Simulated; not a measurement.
# Sm2Pt2, r2SCAN: a self-consistent calculation at fixed positions

Program: an electronic-structure code (development build), plane waves with its own PAW datasets. The cell is a known structure type with other elements put in, at an estimated volume. It was generated, and needn't be a real material.

## Input

Lengths are in Å, energies in eV and positions fractional. Keys for the starting density, mixing and convergence are left out.

```yaml
crystal:
  lattice:
    - [3.93110516, 0.0, 0.0]
    - [1.96555258, -5.72839399, 0.0]
    - [0.0, 0.0, -4.66148633]
  atoms:
    - { symbol: Sm, position: [0.138, 0.724, 0.75], spin: 5.0 }
    - { symbol: Sm, position: [0.862, 0.276, 0.25], spin: 5.0 }
    - { symbol: Pt, position: [0.4111, 0.1778, 0.75] }
    - { symbol: Pt, position: [0.5889, 0.8222, 0.25] }
kpoints:
  mp_grid: { grid: [5, 3, 4], shift: [0.0, 0.0, 0.0] }
magnetization:
  spin_polarized: true
scf:
  occupations: { method: fermi_dirac, width: 0.0168 }
hamiltonian:
  pseudopotentials: { kind: paw }
  xc: r2scan
basis:
  ecutwfc: 500
```

## Result

- Free energy: -41594.2598 eV per cell, -10398.5650 eV per atom (its zero depends on the PAW datasets)
- Energy extrapolated to zero smearing: -41594.2548 eV per cell
- Valence electrons: 68
- k-points at the start of the run: 31 (the crystal's symmetry wasn't imposed)
- Spin: collinear
- Total spin moment of the cell: about 11.5 μB

Electrons near each atom are the smooth valence density's integral over a sphere (radii in Å: Sm 1.40, Pt 1.40). The spheres may overlap, only waves up to 11 Å⁻¹ are summed, and the values aren't ionic charges. The spin moments are the program's own, from other spheres that don't overlap.

| Atom | Electrons | Spin moment, μB |
|---|---|---|
| Sm 1 | 13.67 | 5.57 |
| Sm 2 | 13.67 | 5.57 |
| Pt 3 | 16.96 | -0.08 |
| Pt 4 | 16.96 | -0.08 |

Long-wave Fourier components of the smooth valence density, as the integral over the cell of the density times exp(-iG·r), in electrons:

| h k l | d, Å | Re | Im |
|---|---|---|---|
| 0 1 0 | 5.728 | 9.43 | 0.00 |
| 1 0 0 | 3.718 | -8.49 | 0.00 |
| 1 1 0 | 3.718 | -8.49 | 0.00 |
| 0 1 1 | 3.616 | 2.82 | 0.00 |
| 0 1 -1 | 3.616 | -2.82 | 0.00 |
| 1 0 1 | 2.907 | 24.2 | 0.00 |
| 1 0 -1 | 2.907 | -24.2 | 0.00 |
| 1 1 1 | 2.907 | -24.2 | 0.00 |
| 1 1 -1 | 2.907 | 24.2 | 0.00 |
| 0 2 0 | 2.864 | -28.8 | 0.00 |
| 1 2 0 | 2.739 | -11.5 | 0.00 |
| 1 -1 0 | 2.739 | -11.5 | 0.00 |
| 0 2 1 | 2.440 | 18.0 | 0.00 |
| 0 2 -1 | 2.440 | -18.0 | 0.00 |

A later search on this cell and these settings reached a lower state, so the state above isn't the ground state. An open f shell has many self-consistent states, and a run often ends in a higher one.
